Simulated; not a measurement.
# CsF8S10Ta2Rb4Cu2, r2SCAN: a self-consistent calculation at fixed positions

Program: an electronic-structure code (development build), plane waves with its own PAW datasets. The cell is a stack of two films. It was generated, and needn't be a real material.

## Input

Lengths are in Å, energies in eV and positions fractional. Keys for the starting density, mixing and convergence are left out.

```yaml
crystal:
  lattice:
    - [5.461604, -0.088896, 0.032082]
    - [-2.839888, 6.708983, -0.010951]
    - [0.103484, 0.013379, 17.824865]
  atoms:
    - { symbol: Cs, position: [0.71059, 0.771252, 0.10056] }
    - { symbol: F, position: [0.317117, 0.986508, 0.117182] }
    - { symbol: F, position: [0.096979, 0.53521, 0.082188] }
    - { symbol: F, position: [0.499364, 0.340922, 0.142609] }
    - { symbol: F, position: [0.910836, 0.174974, 0.062634] }
    - { symbol: F, position: [0.152103, 0.124218, 0.228547] }
    - { symbol: F, position: [0.945103, 0.685328, 0.244984] }
    - { symbol: F, position: [0.386144, 0.678909, 0.243821] }
    - { symbol: F, position: [0.621601, 0.13723, 0.226732] }
    - { symbol: S, position: [0.401916, 0.150049, 0.178902] }
    - { symbol: S, position: [0.025402, 0.382255, 0.021664] }
    - { symbol: Ta, position: [0.537634, 0.22734, 0.328117] }
    - { symbol: Ta, position: [0.546659, 0.73672, 0.666896] }
    - { symbol: Rb, position: [0.034585, 0.230538, 0.766227] }
    - { symbol: Rb, position: [0.546889, 0.231473, 0.569931] }
    - { symbol: Rb, position: [0.552215, 0.735457, 0.910749] }
    - { symbol: Rb, position: [0.546008, 0.724634, 0.427584] }
    - { symbol: S, position: [0.869325, 0.421946, 0.404513] }
    - { symbol: S, position: [0.208139, 0.035407, 0.400775] }
    - { symbol: S, position: [0.190549, 0.037865, 0.932459] }
    - { symbol: S, position: [0.914065, 0.431977, 0.932482] }
    - { symbol: S, position: [0.211187, 0.526461, 0.594428] }
    - { symbol: S, position: [0.877427, 0.930321, 0.594818] }
    - { symbol: S, position: [0.397785, 0.919802, 0.738916] }
    - { symbol: S, position: [0.680511, 0.530497, 0.743817] }
    - { symbol: Cu, position: [0.037674, 0.236045, 0.330189] }
    - { symbol: Cu, position: [0.051582, 0.728903, 0.668819] }
kpoints:
  mp_grid: { grid: [4, 3, 1], shift: [0.0, 0.5, 0.5] }
magnetization:
  spin_polarized: false
scf:
  occupations: { method: fermi_dirac, width: 0.0128 }
  lower_state_search: "off"
hamiltonian:
  pseudopotentials: { kind: paw }
  xc: r2scan
basis:
  ecutwfc: 500
```

## Result

- Free energy: -67480.3905 eV per cell, -2499.2737 eV per atom (its zero depends on the PAW datasets)
- Energy extrapolated to zero smearing: -67480.3839 eV per cell
- Valence electrons: 225
- k-points at the start of the run: 7
- Spin: not polarised

Electrons near each atom are the smooth valence density's integral over a sphere (radii in Å: Cs 1.40, F 0.96, S 1.32, Ta 1.40, Rb 1.40, Cu 1.40). The spheres may overlap, only waves up to 11 Å⁻¹ are summed, and the values aren't ionic charges.

| Atom | Electrons |
|---|---|
| Cs 1 | 6.70 |
| F 2 | 6.84 |
| F 3 | 6.91 |
| F 4 | 6.97 |
| F 5 | 6.85 |
| F 6 | 6.89 |
| F 7 | 6.59 |
| F 8 | 6.60 |
| F 9 | 6.99 |
| S 10 | 10.06 |
| S 11 | 8.01 |
| Ta 12 | 11.48 |
| Ta 13 | 11.68 |
| Rb 14 | 7.46 |
| Rb 15 | 7.45 |
| Rb 16 | 7.46 |
| Rb 17 | 7.44 |
| S 18 | 5.41 |
| S 19 | 5.48 |
| S 20 | 5.08 |
| S 21 | 5.66 |
| S 22 | 5.46 |
| S 23 | 5.53 |
| S 24 | 5.54 |
| S 25 | 5.40 |
| Cu 26 | 18.49 |
| Cu 27 | 18.81 |

Long-wave Fourier components of the smooth valence density, as its integral over the cell times exp(-iG·r), in electrons:

| h k l | d, Å | Re | Im |
|---|---|---|---|
| 0 0 1 | 17.824 | -7.72 | -25.6 |
| 0 0 2 | 8.912 | -37.3 | -25.6 |
| 0 1 0 | 6.662 | 2.82 | -6.89 |
| 0 1 1 | 6.244 | -47.9 | -15.4 |
| 0 1 -1 | 6.237 | 47.4 | 4.96 |
| 0 0 3 | 5.941 | 43.6 | -0.43 |
| 0 1 2 | 5.340 | 25.2 | 1.03 |
| 0 1 -2 | 5.331 | -40.0 | -0.81 |
| 1 -1 0 | 5.110 | -5.63 | 1.74 |
| 1 0 0 | 4.995 | 11.7 | -9.51 |
| 1 -1 1 | 4.926 | -3.00 | 2.80 |
| 1 -1 -1 | 4.899 | -1.80 | 6.40 |
| 1 0 1 | 4.824 | -2.69 | 2.87 |
| 1 0 -1 | 4.795 | 8.54 | -5.97 |

This state isn't known to be the ground state.
